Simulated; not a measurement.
# H2Tm, r2SCAN: a self-consistent calculation at fixed positions

Program: an electronic-structure code (development build), plane waves with its own PAW datasets. The cell is a known structure type with other elements put in, then strained and with its atoms displaced. It was generated, and needn't be a real material.

## Input

Lengths are in Å, energies in eV and positions fractional. Keys for the starting density, mixing and convergence are left out.

```yaml
crystal:
  lattice:
    - [-1.788178, 1.789363, 2.251641]
    - [1.796451, -1.796336, 2.2638]
    - [1.78485, 1.793009, -2.257203]
  atoms:
    - { symbol: H, position: [0.725352, 0.236855, 0.517665] }
    - { symbol: H, position: [0.293733, 0.764227, 0.538323] }
    - { symbol: Tm, position: [0.974163, 0.00344, 0.993357] }
kpoints:
  mp_grid: { grid: [6, 6, 7], shift: [0.0, 0.5, 0.0] }
magnetization:
  spin_polarized: false
scf:
  occupations: { method: fermi_dirac }
  lower_state_search: standard
hamiltonian:
  pseudopotentials: { kind: paw }
  xc: r2scan
basis:
  ecutwfc: 500
```

## Result

- Free energy: -12955.5076 eV per cell, -4318.5025 eV per atom (its zero depends on the PAW datasets)
- Energy extrapolated to zero smearing: -12955.3752 eV per cell
- Valence electrons: 25
- k-points at the start of the run: 126
- Spin: not polarised

Electrons near each atom are the smooth valence density's integral over a sphere (radii in Å: H 0.66, Tm 1.40). The spheres may overlap, only waves up to 11 Å⁻¹ are summed, and the values aren't ionic charges.

| Atom | Electrons |
|---|---|
| H 1 | 0.76 |
| H 2 | 0.76 |
| Tm 3 | 21.07 |

Long-wave Fourier components of the smooth valence density, as its integral over the cell times exp(-iG·r), in electrons:

| h k l | d, Å | Re | Im |
|---|---|---|---|
| 0 1 0 | 2.811 | 15.3 | -0.33 |
| 0 1 -1 | 2.811 | 15.1 | -0.95 |
| 1 0 0 | 2.802 | 14.6 | 2.45 |
| 1 0 -1 | 2.801 | 15.3 | 1.85 |
| 1 -1 0 | 2.535 | 12.5 | 2.68 |
| 0 0 1 | 2.530 | 12.8 | 0.84 |
| 1 1 -1 | 2.258 | 11.7 | 1.15 |
| 1 -1 1 | 1.791 | 10.9 | 2.11 |
| 1 -1 -1 | 1.791 | 11.1 | 1.57 |
| 0 2 -1 | 1.690 | 10.4 | -0.69 |
| 1 1 0 | 1.685 | 10.2 | 1.29 |
| 1 1 -2 | 1.684 | 10.3 | 0.77 |
| 2 0 -1 | 1.682 | 9.91 | 2.71 |
| 1 -2 1 | 1.513 | 7.92 | 2.03 |

This state isn't known to be the ground state.
